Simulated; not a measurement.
# C4, B3LYP5: a self-consistent calculation at fixed positions

Program: an electronic-structure code (development build), plane waves with its own PAW datasets. The system is an isolated atom, molecule or cluster in a periodic box.

## Input

Lengths are in Å, energies in eV and positions fractional. Keys for the starting density, mixing and convergence are left out.

```yaml
crystal:
  lattice:
    - [12.352186, 0.0, 0.0]
    - [0.0, 12.352186, 0.0]
    - [0.0, 0.0, 12.352186]
  atoms:
    - { symbol: C, position: [0.5, 0.5, 0.5] }
    - { symbol: C, position: [0.600092175, 0.500140053, 0.445193521] }
    - { symbol: C, position: [0.451444176, 0.401262305, 0.525711682] }
    - { symbol: C, position: [0.649670403, 0.401262305, 0.417790281] }
kpoints:
  mp_grid: { grid: [1, 1, 1], shift: [0, 0, 0] }
magnetization:
  spin_polarized: false
scf:
  occupations: { method: gaussian, width: 0.115 }
hamiltonian:
  pseudopotentials: { kind: paw }
  xc: b3lyp5
basis:
  ecutwfc: 420
```

## Result

- Free energy: -993.5799 eV per cell, -248.3950 eV per atom (its zero depends on the PAW datasets)
- Valence electrons: 16
- k-points at the start of the run: 1
- Spin: not polarised

Electrons near each atom are the smooth valence density's integral over a sphere (radii in Å: C 1.06). The spheres may overlap, only waves up to 11 Å⁻¹ are summed, and the values aren't ionic charges.

| Atom | Electrons |
|---|---|
| C 1 | 4.19 |
| C 2 | 4.16 |
| C 3 | 3.54 |
| C 4 | 3.51 |

Long-wave Fourier components of the smooth valence density, as its integral over the cell times exp(-iG·r), in electrons:

| h k l | d, Å | Re | Im |
|---|---|---|---|
| 0 0 1 | 12.352 | -14.6 | -2.58 |
| 0 1 0 | 12.352 | -13.9 | -4.63 |
| 1 0 0 | 12.352 | -12.9 | 4.21 |
| 0 1 1 | 8.734 | 12.0 | 6.36 |
| 0 1 -1 | 8.734 | 13.5 | 1.88 |
| 1 0 1 | 8.734 | 14.3 | -2.02 |
| 1 0 -1 | 8.734 | 9.51 | -5.07 |
| 1 1 0 | 8.734 | 12.4 | -0.27 |
| 1 -1 0 | 8.734 | 10.2 | -7.12 |
| 1 1 1 | 7.131 | -13.0 | -2.29 |
| 1 1 -1 | 7.131 | -9.64 | 2.39 |
| 1 -1 1 | 7.131 | -11.8 | 5.82 |
| 1 -1 -1 | 7.131 | -7.34 | 6.66 |
| 0 0 2 | 6.176 | 11.1 | 4.02 |

This state isn't known to be the ground state.
